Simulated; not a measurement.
# Ta2S4Sn2, PBE: a self-consistent calculation at fixed positions

Program: an electronic-structure code (development build), plane waves with its own PAW datasets. The cell is disordered. It was generated, and needn't be a real material.

## Input

Lengths are in Å, energies in eV and positions fractional. Keys for the starting density, mixing and convergence are left out.

```yaml
crystal:
  lattice:
    - [6.33966, -0.098511, 0.437374]
    - [0.471045, 5.217787, 0.298672]
    - [0.449978, 0.49411, 5.536568]
  atoms:
    - { symbol: Ta, position: [0.18574, 0.579852, 0.435039] }
    - { symbol: Ta, position: [0.205674, 0.019242, 0.801886] }
    - { symbol: S, position: [0.983423, 0.448704, 0.028351] }
    - { symbol: S, position: [0.284021, 0.097929, 0.269408] }
    - { symbol: S, position: [0.655154, 0.20143, 0.134296] }
    - { symbol: S, position: [0.660005, 0.706223, 0.205506] }
    - { symbol: Sn, position: [0.546674, 0.577148, 0.787714] }
    - { symbol: Sn, position: [0.813931, 0.195971, 0.547595] }
kpoints:
  mp_grid: { grid: [3, 4, 4], shift: [0.0, 0.0, 0.5] }
magnetization:
  spin_polarized: false
scf:
  occupations: { method: fermi_dirac }
  lower_state_search: "off"
hamiltonian:
  pseudopotentials: { kind: paw }
  xc: pbe
basis:
  ecutwfc: 420
```

## Result

- Free energy: -35515.5137 eV per cell, -4439.4392 eV per atom (its zero depends on the PAW datasets)
- Energy extrapolated to zero smearing: -35515.3891 eV per cell
- Valence electrons: 78
- k-points at the start of the run: 24
- Spin: not polarised

Electrons near each atom are the smooth valence density's integral over a sphere (radii in Å: Ta 1.40, S 1.32, Sn 1.40). The spheres may overlap, only waves up to 11 Å⁻¹ are summed, and the values aren't ionic charges.

| Atom | Electrons |
|---|---|
| Ta 1 | 10.69 |
| Ta 2 | 10.73 |
| S 3 | 5.16 |
| S 4 | 5.24 |
| S 5 | 5.26 |
| S 6 | 5.15 |
| Sn 7 | 12.16 |
| Sn 8 | 12.16 |

Long-wave Fourier components of the smooth valence density, as the integral over the cell of the density times exp(-iG·r), in electrons:

| h k l | d, Å | Re | Im |
|---|---|---|---|
| 1 0 0 | 6.276 | -1.15 | -1.84 |
| 0 0 1 | 5.460 | -6.10 | 6.98 |
| 0 1 0 | 5.178 | -5.58 | -5.74 |
| 1 0 1 | 4.432 | -5.61 | -3.19 |
| 1 1 0 | 4.111 | 13.0 | -11.7 |
| 0 1 1 | 4.056 | 0.19 | 4.88 |
| 1 -1 0 | 3.887 | -2.99 | 3.53 |
| 1 0 -1 | 3.864 | -7.21 | 3.73 |
| 1 1 1 | 3.661 | 4.33 | 3.17 |
| 0 1 -1 | 3.516 | 1.34 | 2.88 |
| 1 -1 -1 | 3.199 | 7.76 | -20.2 |
| 2 0 0 | 3.138 | -11.3 | -10.5 |
| 1 -1 1 | 3.135 | 11.8 | -0.63 |
| 1 1 -1 | 3.004 | -20.2 | -20.3 |

This state isn't known to be the ground state.
